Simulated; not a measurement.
# O6F2Cs6C2, a composed functional: a self-consistent calculation at fixed positions

Program: an electronic-structure code (development build), plane waves with its own PAW datasets. The cell is a known structure type with other elements put in, at an estimated volume. It was generated, and needn't be a real material.

## Input

Lengths are in Å, energies in eV and positions fractional. Keys for the starting density, mixing and convergence are left out.

```yaml
crystal:
  lattice:
    - [3.998964, 2.308805, 5.981185]
    - [-3.998964, 2.308805, 5.981185]
    - [0.0, -4.617611, 5.981185]
  atoms:
    - { symbol: O, position: [0.9163, 0.75, 0.5837] }
    - { symbol: O, position: [0.5837, 0.9163, 0.75] }
    - { symbol: O, position: [0.75, 0.5837, 0.9163] }
    - { symbol: O, position: [0.0837, 0.25, 0.4163] }
    - { symbol: O, position: [0.4163, 0.0837, 0.25] }
    - { symbol: O, position: [0.25, 0.4163, 0.0837] }
    - { symbol: F, position: [0.0, 0.0, 0.0] }
    - { symbol: F, position: [0.5, 0.5, 0.5] }
    - { symbol: Cs, position: [0.318, 0.75, 0.182] }
    - { symbol: Cs, position: [0.182, 0.318, 0.75] }
    - { symbol: Cs, position: [0.75, 0.182, 0.318] }
    - { symbol: Cs, position: [0.682, 0.25, 0.818] }
    - { symbol: Cs, position: [0.818, 0.682, 0.25] }
    - { symbol: Cs, position: [0.25, 0.818, 0.682] }
    - { symbol: C, position: [0.75, 0.75, 0.75] }
    - { symbol: C, position: [0.25, 0.25, 0.25] }
kpoints:
  mp_grid: { grid: [3, 3, 3], shift: [0.5, 0.5, 0.5] }
magnetization:
  spin_polarized: false
scf:
  occupations: { method: cold, width: 0.1968 }
  lower_state_search: "off"
hamiltonian:
  pseudopotentials: { kind: paw }
  xc: { exchange: rpw86, correlation: pbe }
basis:
  ecutwfc: 420
```

## Result

- Free energy: -39942.6442 eV per cell, -2496.4153 eV per atom (its zero depends on the PAW datasets)
- Energy extrapolated to zero smearing: -39942.6442 eV per cell
- Valence electrons: 112
- k-points at the start of the run: 6
- Spin: not polarised

Electrons near each atom are the smooth valence density's integral over a sphere (radii in Å: O 0.95, F 0.96, Cs 1.40, C 1.06). The spheres may overlap, only waves up to 11 Å⁻¹ are summed, and the values aren't ionic charges.

| Atom | Electrons |
|---|---|
| O 1 | 5.87 |
| O 2 | 5.87 |
| O 3 | 5.87 |
| O 4 | 5.87 |
| O 5 | 5.87 |
| O 6 | 5.87 |
| F 7 | 6.71 |
| F 8 | 6.71 |
| Cs 9 | 6.71 |
| Cs 10 | 6.71 |
| Cs 11 | 6.71 |
| Cs 12 | 6.71 |
| Cs 13 | 6.71 |
| Cs 14 | 6.71 |
| C 15 | 5.49 |
| C 16 | 5.49 |

Long-wave Fourier components of the smooth valence density, as its integral over the cell times exp(-iG·r), in electrons:

| h k l | d, Å | Re | Im |
|---|---|---|---|
| 1 1 0 | 5.483 | -5.26 | 0.00 |
| 0 1 1 | 5.483 | -5.26 | 0.00 |
| 1 0 1 | 5.483 | -5.26 | 0.00 |
| 0 1 -1 | 3.999 | 11.9 | 0.00 |
| 1 0 -1 | 3.999 | 11.9 | 0.00 |
| 1 -1 0 | 3.999 | 11.9 | 0.00 |
| 1 2 1 | 3.765 | 30.7 | 0.00 |
| 2 1 1 | 3.765 | 30.7 | 0.00 |
| 1 1 2 | 3.765 | 30.7 | 0.00 |
| 2 1 0 | 3.324 | -3.15 | 0.00 |
| 0 2 1 | 3.324 | -3.15 | 0.00 |
| 1 2 0 | 3.324 | 3.15 | 0.00 |
| 2 0 1 | 3.324 | 3.15 | 0.00 |
| 0 1 2 | 3.324 | 3.15 | 0.00 |

This state isn't known to be the ground state.
